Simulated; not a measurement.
# Ba16O16, PBE +U: a self-consistent calculation at fixed positions

Program: an electronic-structure code (development build), plane waves with its own PAW datasets. The cell is a crystal's, with a point defect. It was generated, and needn't be a real material.

## Input

Lengths are in Å, energies in eV and positions fractional. Keys for the starting density, mixing and convergence are left out.

```yaml
crystal:
  lattice:
    - [-5.49225816, 5.49225816, 5.49225816]
    - [5.49225816, -5.49225816, 5.49225816]
    - [5.49225816, 5.49225816, -5.49225816]
  atoms:
    - { symbol: Ba, position: [0.992168461, 0.992168461, 0.0] }
    - { symbol: Ba, position: [0.992168461, 0.25, 0.742168461] }
    - { symbol: Ba, position: [0.0, 0.5, 0.5] }
    - { symbol: Ba, position: [0.0, 0.75, 0.25] }
    - { symbol: Ba, position: [0.25, 0.992168461, 0.742168461] }
    - { symbol: Ba, position: [0.25, 0.25, 0.5] }
    - { symbol: Ba, position: [0.25, 0.507831539, 0.257831539] }
    - { symbol: Ba, position: [0.25, 0.75, 0.0] }
    - { symbol: Ba, position: [0.5, 0.0, 0.5] }
    - { symbol: Ba, position: [0.507831539, 0.25, 0.257831539] }
    - { symbol: Ba, position: [0.507831539, 0.507831539, 0.0] }
    - { symbol: Ba, position: [0.5, 0.75, 0.75] }
    - { symbol: Ba, position: [0.75, 0.0, 0.25] }
    - { symbol: Ba, position: [0.75, 0.25, 0.0] }
    - { symbol: Ba, position: [0.75, 0.5, 0.75] }
    - { symbol: Ba, position: [0.75, 0.75, 0.5] }
    - { symbol: O, position: [0.5, 0.5, 0.5] }
    - { symbol: O, position: [0.5, 0.75, 0.25] }
    - { symbol: O, position: [0.5, 0.0, 0.0] }
    - { symbol: O, position: [0.5, 0.25, 0.75] }
    - { symbol: O, position: [0.75, 0.5, 0.25] }
    - { symbol: O, position: [0.75, 0.75, 0.0] }
    - { symbol: O, position: [0.75, 0.0, 0.75] }
    - { symbol: O, position: [0.75, 0.25, 0.5] }
    - { symbol: O, position: [0.0, 0.5, 0.0] }
    - { symbol: O, position: [0.0, 0.75, 0.75] }
    - { symbol: O, position: [0.0, 0.0, 0.5] }
    - { symbol: O, position: [0.0, 0.25, 0.25] }
    - { symbol: O, position: [0.25, 0.5, 0.75] }
    - { symbol: O, position: [0.25, 0.75, 0.5] }
    - { symbol: O, position: [0.25, 0.0, 0.25] }
    - { symbol: O, position: [0.25, 0.25, 0.0] }
kpoints:
  mp_grid: { grid: [3, 3, 3], shift: [0.0, 0.0, 0.0] }
magnetization:
  spin_polarized: true
  initial_magnetization: 1.0
scf:
  occupations: { method: gaussian, width: 0.0293 }
hamiltonian:
  pseudopotentials: { kind: paw }
  xc: pbe
  hubbard:
    projectors: all-electron-ortho-atomic
    sites: [{ species: O, l: p, u_eff: 7.42 }]
basis:
  ecutwfc: 420
total_charge: 1
```

## Result

- Free energy: -104293.9355 eV per cell, -3259.1855 eV per atom (its zero depends on the PAW datasets)
- Energy extrapolated to zero smearing: -104293.9355 eV per cell
- Valence electrons: 255
- k-points at the start of the run: 14 (the crystal's symmetry wasn't imposed)
- Spin: collinear

Electrons near each atom are the smooth valence density's integral over a sphere (radii in Å: Ba 1.40, O 0.95). The spheres may overlap, only waves up to 11 Å⁻¹ are summed, and the values aren't ionic charges. The spin moments are the program's own, from other spheres that don't overlap.

| Atom | Electrons | Spin moment, μB |
|---|---|---|
| Ba 1 | 7.39 | 0.00 |
| Ba 2 | 7.39 | 0.00 |
| Ba 3 | 7.40 | 0.00 |
| Ba 4 | 7.40 | 0.00 |
| Ba 5 | 7.39 | 0.00 |
| Ba 6 | 7.40 | 0.00 |
| Ba 7 | 7.39 | 0.00 |
| Ba 8 | 7.40 | 0.00 |
| Ba 9 | 7.40 | 0.00 |
| Ba 10 | 7.39 | 0.00 |
| Ba 11 | 7.39 | 0.00 |
| Ba 12 | 7.40 | 0.00 |
| Ba 13 | 7.40 | 0.00 |
| Ba 14 | 7.40 | 0.00 |
| Ba 15 | 7.40 | 0.00 |
| Ba 16 | 7.40 | 0.00 |
| O 17 | 5.69 | 0.00 |
| O 18 | 5.69 | 0.00 |
| O 19 | 5.69 | 0.00 |
| O 20 | 5.69 | 0.00 |
| O 21 | 5.69 | 0.00 |
| O 22 | 5.71 | 0.01 |
| O 23 | 5.69 | 0.00 |
| O 24 | 5.71 | 0.01 |
| O 25 | 5.69 | 0.00 |
| O 26 | 5.69 | 0.00 |
| O 27 | 5.69 | 0.00 |
| O 28 | 5.69 | 0.00 |
| O 29 | 5.69 | 0.00 |
| O 30 | 5.71 | 0.01 |
| O 31 | 5.69 | 0.00 |
| O 32 | 5.45 | 0.91 |

Long-wave Fourier components of the smooth valence density, as its integral over the cell times exp(-iG·r), in electrons:

| h k l | d, Å | Re | Im |
|---|---|---|---|
| 0 0 1 | 7.767 | -1.89 | 0.00 |
| 0 1 0 | 7.767 | 0.00 | 1.87 |
| 0 1 -1 | 7.767 | 0.00 | 1.87 |
| 1 0 0 | 7.767 | 0.00 | 1.89 |
| 1 0 -1 | 7.767 | 0.00 | 1.89 |
| 1 -1 0 | 7.767 | -1.87 | 0.00 |
| 1 1 -1 | 5.492 | 0.42 | 0.00 |
| 1 -1 1 | 5.492 | -0.42 | 0.00 |
| 1 -1 -1 | 5.492 | -0.42 | 0.00 |
| 0 1 1 | 4.484 | 0.00 | 1.42 |
| 0 1 -2 | 4.484 | 0.00 | 1.42 |
| 0 2 -1 | 4.484 | 1.33 | 0.00 |
| 1 0 1 | 4.484 | 0.00 | 1.45 |
| 1 0 -2 | 4.484 | 0.00 | 1.45 |

This state isn't known to be the ground state.
